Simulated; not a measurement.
# KCl, PBE: a self-consistent calculation at fixed positions

Program: an electronic-structure code (development build), plane waves with its own PAW datasets. The cell is a known structure type with other elements put in, then strained and with its atoms displaced. It was generated, and needn't be a real material.

## Input

Lengths are in Å, energies in eV and positions fractional. Keys for the starting density, mixing and convergence are left out.

```yaml
crystal:
  lattice:
    - [0.014477, 3.295572, 3.08107]
    - [3.16376, 0.036736, 3.058811]
    - [3.209014, 3.318566, -0.008518]
  atoms:
    - { symbol: K, position: [0.009525, 0.019679, 0.993083] }
    - { symbol: Cl, position: [0.529058, 0.490681, 0.509549] }
kpoints:
  mp_grid: { grid: [5, 5, 5], shift: [0.0, 0.0, 0.0] }
magnetization:
  spin_polarized: false
scf:
  occupations: { method: fermi_dirac, width: 0.0747 }
  lower_state_search: "off"
hamiltonian:
  pseudopotentials: { kind: paw }
  xc: pbe
basis:
  ecutwfc: 420
```

## Result

- Free energy: -2621.2052 eV per cell, -1310.6026 eV per atom (its zero depends on the PAW datasets)
- Energy extrapolated to zero smearing: -2621.2052 eV per cell
- Valence electrons: 16
- k-points at the start of the run: 63
- Spin: not polarised

Electrons near each atom are the smooth valence density's integral over a sphere (radii in Å: K 1.40, Cl 1.28). The spheres may overlap, only waves up to 11 Å⁻¹ are summed, and the values aren't ionic charges.

| Atom | Electrons |
|---|---|
| K 1 | 7.83 |
| Cl 2 | 6.23 |

Long-wave Fourier components of the smooth valence density, as its integral over the cell times exp(-iG·r), in electrons:

| h k l | d, Å | Re | Im |
|---|---|---|---|
| 0 0 1 | 3.697 | 1.36 | 0.54 |
| 1 1 1 | 3.683 | 1.38 | 0.01 |
| 1 0 0 | 3.664 | 1.43 | 0.47 |
| 0 1 0 | 3.629 | 1.34 | -0.99 |
| 1 0 1 | 3.288 | 9.40 | -1.07 |
| 0 1 1 | 3.179 | 9.18 | -0.43 |
| 1 1 0 | 3.074 | 8.75 | -1.40 |
| 1 1 2 | 2.307 | 5.76 | -0.87 |
| 1 -1 0 | 2.265 | 5.58 | -0.25 |
| 2 1 1 | 2.251 | 5.37 | -1.42 |
| 0 1 -1 | 2.241 | 5.46 | -0.36 |
| 1 0 -1 | 2.221 | 5.39 | -0.59 |
| 1 2 1 | 2.199 | 5.18 | -1.13 |
| 2 1 2 | 1.975 | 1.68 | 0.08 |

This state isn't known to be the ground state.
